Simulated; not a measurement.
# O6CoSr4Cl2, r2SCAN: a self-consistent calculation at fixed positions

Program: an electronic-structure code (development build), plane waves with its own PAW datasets. The cell is a crystal's, with a point defect. It was generated, and needn't be a real material.

## Input

Lengths are in Å, energies in eV and positions fractional. Keys for the starting density, mixing and convergence are left out.

```yaml
crystal:
  lattice:
    - [3.889426, -0.069746, 0.008012]
    - [-0.069746, 3.862362, 0.097764]
    - [0.029375, 0.358449, 14.390645]
  atoms:
    - { symbol: O, position: [0.239171, 0.253581, 0.07629] }
    - { symbol: O, position: [0.747113, 0.733844, 0.925036] }
    - { symbol: Co, position: [0.23161, 0.262026, 0.201308] }
    - { symbol: Sr, position: [0.750904, 0.758911, 0.341324] }
    - { symbol: Sr, position: [0.239938, 0.255661, 0.649356] }
    - { symbol: Sr, position: [0.755107, 0.753298, 0.101143] }
    - { symbol: Sr, position: [0.252845, 0.220852, 0.900088] }
    - { symbol: Cl, position: [0.260545, 0.258232, 0.426351] }
    - { symbol: Cl, position: [0.739465, 0.755865, 0.57607] }
    - { symbol: O, position: [0.242872, 0.763307, 0.227581] }
    - { symbol: O, position: [0.752489, 0.248172, 0.225326] }
    - { symbol: O, position: [0.752731, 0.247433, 0.770238] }
    - { symbol: O, position: [0.235801, 0.745197, 0.767547] }
kpoints:
  mp_grid: { grid: [5, 5, 2], shift: [0.0, 0.5, 0.5] }
magnetization:
  spin_polarized: false
scf:
  occupations: { method: fermi_dirac }
  lower_state_search: "off"
hamiltonian:
  pseudopotentials: { kind: paw }
  xc: r2scan
basis:
  ecutwfc: 500
```

## Result

- Free energy: -24941.0227 eV per cell, -1918.5402 eV per atom (its zero depends on the PAW datasets)
- Energy extrapolated to zero smearing: -24940.8792 eV per cell
- Valence electrons: 107
- k-points at the start of the run: 25
- Spin: not polarised

Electrons near each atom are the smooth valence density's integral over a sphere (radii in Å: O 0.95, Co 1.39, Sr 1.40, Cl 1.28). The spheres may overlap, only waves up to 11 Å⁻¹ are summed, and the values aren't ionic charges.

| Atom | Electrons |
|---|---|
| O 1 | 5.66 |
| O 2 | 5.45 |
| Co 3 | 17.41 |
| Sr 4 | 8.09 |
| Sr 5 | 8.06 |
| Sr 6 | 8.10 |
| Sr 7 | 8.01 |
| Cl 8 | 6.28 |
| Cl 9 | 6.30 |
| O 10 | 5.70 |
| O 11 | 5.71 |
| O 12 | 5.34 |
| O 13 | 5.35 |

Long-wave Fourier components of the smooth valence density, as its integral over the cell times exp(-iG·r), in electrons:

| h k l | d, Å | Re | Im |
|---|---|---|---|
| 0 0 1 | 14.377 | 11.3 | -16.1 |
| 0 0 2 | 7.188 | -22.1 | -10.3 |
| 0 0 3 | 4.792 | -11.3 | 9.99 |
| 1 0 0 | 3.888 | 2.58 | -13.6 |
| 0 1 0 | 3.857 | -0.02 | -13.6 |
| 0 1 1 | 3.773 | -5.14 | -3.38 |
| 1 0 1 | 3.758 | -4.01 | -5.03 |
| 1 0 -1 | 3.748 | 6.39 | -2.25 |
| 0 1 -1 | 3.679 | 5.53 | -4.44 |
| 0 0 4 | 3.594 | -1.92 | 13.1 |
| 0 1 2 | 3.472 | -8.23 | 11.1 |
| 1 0 2 | 3.427 | -10.8 | 8.28 |
| 1 0 -2 | 3.412 | 6.18 | 11.8 |
| 0 1 -2 | 3.329 | 8.83 | 8.79 |

This state isn't known to be the ground state.
